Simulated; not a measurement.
# ScF3, a composed functional: a self-consistent calculation at fixed positions

Program: an electronic-structure code (development build), plane waves with its own PAW datasets. The cell is a slab in vacuum. It was generated, and needn't be a real material.

## Input

Lengths are in Å, energies in eV and positions fractional. Keys for the starting density, mixing and convergence are left out.

```yaml
crystal:
  lattice:
    - [4.07484, 0.0, 0.0]
    - [0.026865, -4.074592, 0.0]
    - [0.0, 0.0, 11.837027]
  atoms:
    - { symbol: Sc, position: [0.993783, 0.002052, 0.281212] }
    - { symbol: F, position: [0.512005, 0.765054, 0.052573] }
    - { symbol: F, position: [0.726039, 0.296622, 0.109326] }
    - { symbol: F, position: [0.287448, 0.549128, 0.199699] }
kpoints:
  mp_grid: { grid: [5, 5, 1], shift: [0.5, 0.5, 0.0] }
magnetization:
  spin_polarized: false
scf:
  occupations: { method: methfessel_paxton, width: 0.0449 }
  lower_state_search: "off"
hamiltonian:
  pseudopotentials: { kind: paw }
  xc: { exchange: r2scan, correlation: pbe }
basis:
  ecutwfc: 500
```

## Result

- Free energy: -4562.7476 eV per cell, -1140.6869 eV per atom (its zero depends on the PAW datasets)
- Energy extrapolated to zero smearing: -4562.7476 eV per cell
- Valence electrons: 32
- k-points at the start of the run: 13
- Spin: not polarised

Electrons near each atom are the smooth valence density's integral over a sphere (radii in Å: Sc 1.40, F 0.96). The spheres may overlap, only waves up to 11 Å⁻¹ are summed, and the values aren't ionic charges.

| Atom | Electrons |
|---|---|
| Sc 1 | 8.91 |
| F 2 | 6.42 |
| F 3 | 6.49 |
| F 4 | 6.58 |

Long-wave Fourier components of the smooth valence density, as its integral over the cell times exp(-iG·r), in electrons:

| h k l | d, Å | Re | Im |
|---|---|---|---|
| 0 0 1 | 11.837 | 12.4 | -23.2 |
| 0 0 2 | 5.918 | -6.94 | -11.2 |
| 1 0 0 | 4.075 | -1.13 | 0.75 |
| 0 1 0 | 4.075 | 0.35 | 2.00 |
| 0 0 3 | 3.946 | -0.41 | -0.62 |
| 1 0 1 | 3.853 | -9.54 | 0.05 |
| 1 0 -1 | 3.853 | -6.59 | 6.36 |
| 0 1 1 | 3.853 | -4.10 | 1.12 |
| 0 1 -1 | 3.853 | -3.94 | 2.43 |
| 1 0 2 | 3.356 | -7.20 | 13.3 |
| 1 0 -2 | 3.356 | -12.2 | -1.73 |
| 0 1 2 | 3.356 | -2.46 | 9.20 |
| 0 1 -2 | 3.356 | -0.68 | -4.99 |
| 0 0 4 | 2.959 | 2.42 | -6.40 |

This state isn't known to be the ground state.
